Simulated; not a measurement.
# S2GdK, revPBE0: a self-consistent calculation at fixed positions

Program: an electronic-structure code (development build), plane waves with its own PAW datasets. The cell is strained, with displaced atoms. It was generated, and needn't be a real material.

## Input

Lengths are in Å, energies in eV and positions fractional. Keys for the starting density, mixing and convergence are left out.

```yaml
crystal:
  lattice:
    - [2.029083, 3.552661, 0.001886]
    - [-2.030067, 3.553229, 0.008845]
    - [-0.01215, -2.357521, 7.280522]
  atoms:
    - { symbol: S, position: [0.203931, 0.258408, 0.68038], spin: 0.0 }
    - { symbol: S, position: [0.706246, 0.794042, 0.28115], spin: 0.0 }
    - { symbol: Gd, position: [0.530093, 0.4996, 0.517933], spin: 7.0 }
    - { symbol: K, position: [0.982978, 0.017112, 0.993556], spin: 0.0 }
kpoints:
  mp_grid: { grid: [3, 3, 2], shift: [0, 0, 0] }
magnetization:
  spin_polarized: true
scf:
  occupations: { method: fermi_dirac }
hamiltonian:
  pseudopotentials: { kind: paw }
  xc: revpbe0
basis:
  ecutwfc: 420
```

## Result

The hybrid ran on the mesh above. Its free energy and density were then corrected to a 5×5×3 mesh, by adding the change that a revPBE run showed between the two meshes.

- Free energy: -12697.1462 eV per cell, -3174.2866 eV per atom (its zero depends on the PAW datasets)
- Valence electrons: 39
- k-points at the start of the run: 10
- Spin: collinear
- Total spin moment of the cell: about 7.0 μB

Electrons near each atom are the smooth valence density's integral over a sphere (radii in Å: S 1.32, Gd 1.40, K 1.40). The spheres may overlap, only waves up to 11 Å⁻¹ are summed, and the values aren't ionic charges. The spin moments are the program's own, from other spheres that don't overlap.

| Atom | Electrons | Spin moment, μB |
|---|---|---|
| S 1 | 5.55 | -0.03 |
| S 2 | 5.37 | -0.03 |
| Gd 3 | 15.68 | 6.93 |
| K 4 | 7.85 | 0.00 |

Long-wave Fourier components of the smooth valence density, as its integral over the cell times exp(-iG·r), in electrons:

| h k l | d, Å | Re | Im |
|---|---|---|---|
| 0 0 1 | 7.284 | -11.3 | 1.59 |
| 0 0 2 | 3.642 | 11.9 | -3.59 |
| 1 1 -1 | 3.505 | -4.50 | 0.64 |
| 0 1 0 | 3.482 | -5.15 | -0.80 |
| 1 0 0 | 3.478 | -5.62 | 2.80 |
| 1 1 0 | 3.382 | 10.3 | -2.88 |
| 1 0 -1 | 3.356 | 10.7 | -1.52 |
| 0 1 -1 | 3.350 | 10.6 | 2.28 |
| 1 1 -2 | 2.974 | 19.9 | -0.60 |
| 0 1 1 | 2.968 | 20.1 | -1.68 |
| 1 0 1 | 2.959 | 19.3 | -0.29 |
| 1 1 1 | 2.761 | -2.63 | 3.50 |
| 1 0 -2 | 2.745 | -2.30 | -0.09 |
| 0 1 -2 | 2.738 | -2.69 | -3.94 |

This state isn't known to be the ground state.
